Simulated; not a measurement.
# F8Tl6C2, r2SCAN: a self-consistent calculation at fixed positions

Program: an electronic-structure code (development build), plane waves with its own PAW datasets. The cell is a known structure type with other elements put in, then strained and with its atoms displaced. It was generated, and needn't be a real material.

## Input

Lengths are in Å, energies in eV and positions fractional. Keys for the starting density, mixing and convergence are left out.

```yaml
crystal:
  lattice:
    - [3.836218, 6.396595, -0.021111]
    - [-3.724731, 6.392036, 0.055433]
    - [-0.061857, 0.016733, 6.067809]
  atoms:
    - { symbol: F, position: [0.671746, 0.504597, 0.258392] }
    - { symbol: F, position: [0.323213, 0.495465, 0.735948] }
    - { symbol: F, position: [0.806058, 0.187189, 0.256578] }
    - { symbol: F, position: [0.17903, 0.82751, 0.747086] }
    - { symbol: F, position: [0.019933, 0.312612, 0.25057] }
    - { symbol: F, position: [0.98716, 0.698773, 0.739099] }
    - { symbol: Tl, position: [0.262675, 0.895315, 0.243884] }
    - { symbol: Tl, position: [0.759517, 0.088786, 0.763454] }
    - { symbol: Tl, position: [0.833695, 0.757624, 0.256787] }
    - { symbol: Tl, position: [0.158861, 0.256341, 0.749484] }
    - { symbol: F, position: [0.502547, 0.985511, 0.006009] }
    - { symbol: F, position: [0.497435, 0.996034, 0.50295] }
    - { symbol: C, position: [0.829566, 0.335072, 0.25443] }
    - { symbol: C, position: [0.17293, 0.66153, 0.76057] }
    - { symbol: Tl, position: [0.409272, 0.338992, 0.249636] }
    - { symbol: Tl, position: [0.598111, 0.651958, 0.751366] }
kpoints:
  mp_grid: { grid: [3, 3, 3], shift: [0.0, 0.5, 0.0] }
magnetization:
  spin_polarized: false
scf:
  occupations: { method: gaussian, width: 0.0136 }
  lower_state_search: "off"
hamiltonian:
  pseudopotentials: { kind: paw }
  xc: r2scan
basis:
  ecutwfc: 500
```

## Result

- Free energy: -75716.9294 eV per cell, -4732.3081 eV per atom (its zero depends on the PAW datasets)
- Energy extrapolated to zero smearing: -75716.9287 eV per cell
- Valence electrons: 142
- k-points at the start of the run: 14
- Spin: not polarised

Electrons near each atom are the smooth valence density's integral over a sphere (radii in Å: F 0.96, Tl 1.40, C 1.06). The spheres may overlap, only waves up to 11 Å⁻¹ are summed, and the values aren't ionic charges.

| Atom | Electrons |
|---|---|
| F 1 | 7.01 |
| F 2 | 7.04 |
| F 3 | 7.08 |
| F 4 | 7.00 |
| F 5 | 6.86 |
| F 6 | 6.96 |
| Tl 7 | 11.19 |
| Tl 8 | 11.20 |
| Tl 9 | 11.19 |
| Tl 10 | 11.19 |
| F 11 | 6.67 |
| F 12 | 6.66 |
| C 13 | 6.66 |
| C 14 | 6.75 |
| Tl 15 | 11.20 |
| Tl 16 | 11.19 |

Long-wave Fourier components of the smooth valence density, as its integral over the cell times exp(-iG·r), in electrons:

| h k l | d, Å | Re | Im |
|---|---|---|---|
| 1 0 0 | 6.535 | -5.09 | 0.53 |
| 0 1 0 | 6.481 | 3.73 | 1.20 |
| 1 1 0 | 6.394 | -3.50 | -0.20 |
| 0 0 1 | 6.067 | -0.59 | -0.20 |
| 1 0 -1 | 4.479 | -12.8 | -2.72 |
| 0 1 1 | 4.474 | -11.5 | 0.02 |
| 1 0 1 | 4.414 | 12.2 | 2.74 |
| 1 1 1 | 4.413 | -12.4 | 0.42 |
| 1 1 -1 | 4.389 | 13.7 | -1.12 |
| 0 1 -1 | 4.385 | 14.6 | -0.05 |
| 1 -1 0 | 3.780 | -2.09 | 1.47 |
| 2 1 0 | 3.728 | 2.74 | 2.61 |
| 1 2 0 | 3.698 | -3.69 | 0.56 |
| 2 0 0 | 3.267 | -10.4 | 0.13 |

This state isn't known to be the ground state.
